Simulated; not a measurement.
# Cr8S8, PBE: a self-consistent calculation at fixed positions

Program: an electronic-structure code (development build), plane waves with its own PAW datasets. The cell is a slab in vacuum. It was generated, and needn't be a real material.

## Input

Lengths are in Å, energies in eV and positions fractional. Keys for the starting density, mixing and convergence are left out.

```yaml
crystal:
  lattice:
    - [3.449727, 0.0, 0.0]
    - [-0.166874, 5.795238, 0.0]
    - [0.0, 0.0, 23.262499]
  atoms:
    - { symbol: Cr, position: [0.91845, 0.004236, 0.022799] }
    - { symbol: Cr, position: [0.402899, 0.013372, 0.149469] }
    - { symbol: Cr, position: [0.894572, 0.033882, 0.280577] }
    - { symbol: Cr, position: [0.371087, 0.036618, 0.410207] }
    - { symbol: Cr, position: [0.90526, 0.502959, 0.023985] }
    - { symbol: Cr, position: [0.401268, 0.516615, 0.15112] }
    - { symbol: Cr, position: [0.904142, 0.516913, 0.279457] }
    - { symbol: Cr, position: [0.371186, 0.534624, 0.407983] }
    - { symbol: S, position: [0.402312, 0.253723, 0.064474] }
    - { symbol: S, position: [0.899734, 0.270848, 0.193674] }
    - { symbol: S, position: [0.393639, 0.285249, 0.322349] }
    - { symbol: S, position: [0.880586, 0.293484, 0.451494] }
    - { symbol: S, position: [0.896445, 0.761701, 0.107286] }
    - { symbol: S, position: [0.390323, 0.774863, 0.235589] }
    - { symbol: S, position: [0.894594, 0.784878, 0.365943] }
    - { symbol: S, position: [0.383409, 0.785969, 0.495498] }
kpoints:
  mp_grid: { grid: [5, 3, 1], shift: [0.0, 0.0, 0.0] }
magnetization:
  spin_polarized: false
scf:
  occupations: { method: fermi_dirac }
  lower_state_search: "off"
hamiltonian:
  pseudopotentials: { kind: paw }
  xc: pbe
basis:
  ecutwfc: 420
```

## Result

- Free energy: -34236.4705 eV per cell, -2139.7794 eV per atom (its zero depends on the PAW datasets)
- Energy extrapolated to zero smearing: -34235.9010 eV per cell
- Valence electrons: 160
- k-points at the start of the run: 8
- Spin: not polarised

Electrons near each atom are the smooth valence density's integral over a sphere (radii in Å: Cr 1.40, S 1.32). The spheres may overlap, only waves up to 11 Å⁻¹ are summed, and the values aren't ionic charges.

| Atom | Electrons |
|---|---|
| Cr 1 | 13.06 |
| Cr 2 | 13.41 |
| Cr 3 | 13.38 |
| Cr 4 | 13.31 |
| Cr 5 | 13.05 |
| Cr 6 | 13.40 |
| Cr 7 | 13.41 |
| Cr 8 | 13.37 |
| S 9 | 5.53 |
| S 10 | 5.52 |
| S 11 | 5.55 |
| S 12 | 5.30 |
| S 13 | 5.53 |
| S 14 | 5.49 |
| S 15 | 5.49 |
| S 16 | 5.04 |

Long-wave Fourier components of the smooth valence density, as the integral over the cell of the density times exp(-iG·r), in electrons:

| h k l | d, Å | Re | Im |
|---|---|---|---|
| 0 0 1 | 23.262 | 9.68 | -98.0 |
| 0 0 2 | 11.631 | 5.02 | 0.27 |
| 0 0 3 | 7.754 | 10.8 | -31.4 |
| 0 0 4 | 5.816 | 3.80 | 1.47 |
| 0 1 0 | 5.795 | -0.09 | -1.20 |
| 0 1 1 | 5.623 | -1.77 | -1.96 |
| 0 1 -1 | 5.623 | 1.71 | -3.41 |
| 0 1 2 | 5.187 | 2.22 | 0.40 |
| 0 1 -2 | 5.187 | -0.04 | 1.32 |
| 0 0 5 | 4.652 | 15.2 | -16.8 |
| 0 1 3 | 4.642 | -1.40 | -4.14 |
| 0 1 -3 | 4.642 | 0.49 | -3.79 |
| 0 1 4 | 4.105 | -0.29 | -1.97 |
| 0 1 -4 | 4.105 | 0.60 | -1.24 |

This state isn't known to be the ground state. Spin polarisation was switched off, and a magnetic state may lie much lower.
